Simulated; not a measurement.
# Ca6Si2O2, B3LYP: a self-consistent calculation at fixed positions

Program: an electronic-structure code (development build), plane waves with its own PAW datasets. The cell is a known structure type with other elements put in, at an estimated volume. It was generated, and needn't be a real material.

## Input

Lengths are in Å, energies in eV and positions fractional. Keys for the starting density, mixing and convergence are left out.

```yaml
crystal:
  lattice:
    - [-3.348309, 3.348309, 4.735209]
    - [3.348309, -3.348309, 4.735209]
    - [3.348309, 3.348309, -4.735209]
  atoms:
    - { symbol: Ca, position: [0.25, 0.22173, 0.97173] }
    - { symbol: Ca, position: [0.75, 0.77827, 0.02827] }
    - { symbol: Ca, position: [0.26402, 0.26402, 0.5] }
    - { symbol: Ca, position: [0.23598, 0.73598, 0.0] }
    - { symbol: Ca, position: [0.73598, 0.73598, 0.5] }
    - { symbol: Ca, position: [0.76402, 0.26402, 0.0] }
    - { symbol: Si, position: [0.25, 0.74974, 0.49974] }
    - { symbol: Si, position: [0.75, 0.25026, 0.50026] }
    - { symbol: O, position: [0.0, 0.0, 0.0] }
    - { symbol: O, position: [0.5, 0.5, 0.0] }
kpoints:
  mp_grid: { grid: [2, 2, 2], shift: [0, 0, 0] }
magnetization:
  spin_polarized: false
scf:
  occupations: { method: fermi_dirac, width: 0.0887 }
hamiltonian:
  pseudopotentials: { kind: paw }
  xc: b3lyp
basis:
  ecutwfc: 420
```

## Result

The hybrid ran on the mesh above. Its free energy and density were then corrected to a 4×4×4 mesh, by adding the change that a BLYP run showed between the two meshes.

- Free energy: -13366.6167 eV per cell, -1336.6617 eV per atom (its zero depends on the PAW datasets)
- Valence electrons: 80
- k-points at the start of the run: 5
- Spin: not polarised

Electrons near each atom are the smooth valence density's integral over a sphere (radii in Å: Ca 1.40, Si 1.40, O 0.95). The spheres may overlap, only waves up to 11 Å⁻¹ are summed, and the values aren't ionic charges.

| Atom | Electrons |
|---|---|
| Ca 1 | 8.51 |
| Ca 2 | 8.51 |
| Ca 3 | 8.51 |
| Ca 4 | 8.51 |
| Ca 5 | 8.51 |
| Ca 6 | 8.51 |
| Si 7 | 3.17 |
| Si 8 | 3.17 |
| O 9 | 5.73 |
| O 10 | 5.73 |

Long-wave Fourier components of the smooth valence density, as its integral over the cell times exp(-iG·r), in electrons:

| h k l | d, Å | Re | Im |
|---|---|---|---|
| 1 -1 0 | 4.735 | 20.4 | 0.00 |
| 0 0 1 | 4.735 | 20.4 | 0.00 |
| 1 1 -1 | 4.735 | 20.1 | 0.00 |
| 1 -1 -1 | 3.348 | -0.13 | 0.00 |
| 1 -1 1 | 3.348 | 0.65 | 0.00 |
| 0 2 -1 | 3.348 | 0.83 | 0.00 |
| 1 1 -2 | 3.348 | 0.83 | 0.00 |
| 2 0 -1 | 3.348 | 0.83 | 0.00 |
| 1 1 0 | 3.348 | 0.83 | 0.00 |
| 1 0 -2 | 2.855 | -3.75 | 0.00 |
| 1 -2 0 | 2.855 | 3.75 | 0.00 |
| 2 -1 -1 | 2.855 | -3.75 | 0.00 |
| 0 1 1 | 2.855 | 3.75 | 0.00 |
| 0 1 -2 | 2.855 | -3.79 | 0.00 |

This state isn't known to be the ground state.
